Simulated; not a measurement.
# O3BaZr, r2SCAN: a self-consistent calculation at fixed positions

Program: an electronic-structure code (development build), plane waves with its own PAW datasets. The cell is strained, with displaced atoms. It was generated, and needn't be a real material.

## Input

Lengths are in Å, energies in eV and positions fractional. Keys for the starting density, mixing and convergence are left out.

```yaml
crystal:
  lattice:
    - [4.158643, 0.00522, -0.015421]
    - [0.00522, 4.249836, 0.014213]
    - [-0.015421, 0.014213, 4.192587]
  atoms:
    - { symbol: O, position: [0.024662, 0.522076, 0.481735] }
    - { symbol: O, position: [0.486151, 0.000549, 0.51269] }
    - { symbol: O, position: [0.487582, 0.477441, 0.988143] }
    - { symbol: Ba, position: [0.993078, 0.019706, 0.01314] }
    - { symbol: Zr, position: [0.52711, 0.51248, 0.478143] }
kpoints:
  mp_grid: { grid: [4, 4, 4], shift: [0.5, 0.5, 0.0] }
magnetization:
  spin_polarized: false
scf:
  occupations: { method: fermi_dirac }
  lower_state_search: "off"
hamiltonian:
  pseudopotentials: { kind: paw }
  xc: r2scan
basis:
  ecutwfc: 500
```

## Result

- Free energy: -11875.1674 eV per cell, -2375.0335 eV per atom (its zero depends on the PAW datasets)
- Energy extrapolated to zero smearing: -11875.1674 eV per cell
- Valence electrons: 40
- k-points at the start of the run: 32
- Spin: not polarised

Electrons near each atom are the smooth valence density's integral over a sphere (radii in Å: O 0.95, Ba 1.40, Zr 1.40). The spheres may overlap, only waves up to 11 Å⁻¹ are summed, and the values aren't ionic charges.

| Atom | Electrons |
|---|---|
| O 1 | 5.77 |
| O 2 | 5.74 |
| O 3 | 5.75 |
| Ba 4 | 7.37 |
| Zr 5 | 10.37 |

Long-wave Fourier components of the smooth valence density, as its integral over the cell times exp(-iG·r), in electrons:

| h k l | d, Å | Re | Im |
|---|---|---|---|
| 0 1 0 | 4.250 | -7.64 | -0.10 |
| 0 0 1 | 4.192 | -7.62 | -1.32 |
| 1 0 0 | 4.159 | -7.62 | -0.15 |
| 0 1 1 | 2.995 | 4.69 | -1.07 |
| 1 1 0 | 2.976 | 4.50 | 0.24 |
| 0 1 -1 | 2.974 | 4.33 | -3.20 |
| 1 -1 0 | 2.969 | 4.50 | -0.60 |
| 1 0 -1 | 2.963 | 4.34 | 0.62 |
| 1 0 1 | 2.942 | 4.53 | -0.79 |
| 1 -1 -1 | 2.434 | 9.18 | 1.16 |
| 1 1 -1 | 2.427 | 9.14 | 1.36 |
| 1 1 1 | 2.426 | 8.98 | 0.62 |
| 1 -1 1 | 2.411 | 9.10 | 0.43 |
| 0 2 0 | 2.125 | 14.5 | -0.86 |

This state isn't known to be the ground state.
